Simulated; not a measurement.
# Hf4C4, a composed functional: a self-consistent calculation at fixed positions

Program: an electronic-structure code (development build), plane waves with its own PAW datasets. The cell is strained, with displaced atoms. It was generated, and needn't be a real material.

## Input

Lengths are in Å, energies in eV and positions fractional. Keys for the starting density, mixing and convergence are left out.

```yaml
crystal:
  lattice:
    - [-2.24966, 0.015917, 2.228627]
    - [2.286416, -4.604706, 2.233551]
    - [2.272213, 4.622336, 2.283014]
  atoms:
    - { symbol: Hf, position: [0.995867, 0.01337, 0.026802] }
    - { symbol: Hf, position: [0.997172, 0.501907, 0.480939] }
    - { symbol: Hf, position: [0.501276, 0.009103, 0.502293] }
    - { symbol: Hf, position: [0.497046, 0.524257, 0.017345] }
    - { symbol: C, position: [0.004815, 0.245211, 0.728665] }
    - { symbol: C, position: [0.996748, 0.748767, 0.259133] }
    - { symbol: C, position: [0.496473, 0.251715, 0.268381] }
    - { symbol: C, position: [0.475813, 0.737796, 0.75655] }
kpoints:
  mp_grid: { grid: [6, 4, 4], shift: [0.5, 0.5, 0.0] }
magnetization:
  spin_polarized: false
scf:
  occupations: { method: fermi_dirac, width: 0.0384 }
  lower_state_search: "off"
hamiltonian:
  pseudopotentials: { kind: paw }
  xc: { exchange: r2scan, correlation: pbe }
basis:
  ecutwfc: 500
```

## Result

- Free energy: -63938.7296 eV per cell, -7992.3412 eV per atom (its zero depends on the PAW datasets)
- Energy extrapolated to zero smearing: -63938.7270 eV per cell
- Valence electrons: 120
- k-points at the start of the run: 48
- Spin: not polarised

Electrons near each atom are the smooth valence density's integral over a sphere (radii in Å: Hf 1.40, C 1.06). The spheres may overlap, only waves up to 11 Å⁻¹ are summed, and the values aren't ionic charges.

| Atom | Electrons |
|---|---|
| Hf 1 | 24.36 |
| Hf 2 | 24.57 |
| Hf 3 | 24.54 |
| Hf 4 | 24.43 |
| C 5 | 3.97 |
| C 6 | 4.19 |
| C 7 | 4.19 |
| C 8 | 3.97 |

Long-wave Fourier components of the smooth valence density, as its integral over the cell times exp(-iG·r), in electrons:

| h k l | d, Å | Re | Im |
|---|---|---|---|
| 0 0 1 | 5.282 | -1.24 | -8.52 |
| 0 1 0 | 5.255 | -0.09 | 0.50 |
| 0 1 -1 | 4.613 | -0.24 | 1.72 |
| 0 1 1 | 3.208 | -0.04 | 4.00 |
| 1 0 0 | 3.166 | 0.01 | 0.11 |
| 0 1 -2 | 2.779 | 0.72 | 6.66 |
| 0 2 -1 | 2.768 | 0.02 | 0.70 |
| 1 -1 0 | 2.728 | -0.28 | 3.20 |
| 1 0 -1 | 2.718 | -0.78 | 2.85 |
| 1 0 1 | 2.713 | 0.18 | -3.45 |
| 1 1 0 | 2.696 | 0.25 | -2.00 |
| 0 0 2 | 2.641 | 53.5 | -5.04 |
| 0 2 0 | 2.627 | 53.8 | -10.1 |
| 1 -1 1 | 2.623 | 54.6 | 3.02 |

This state isn't known to be the ground state.
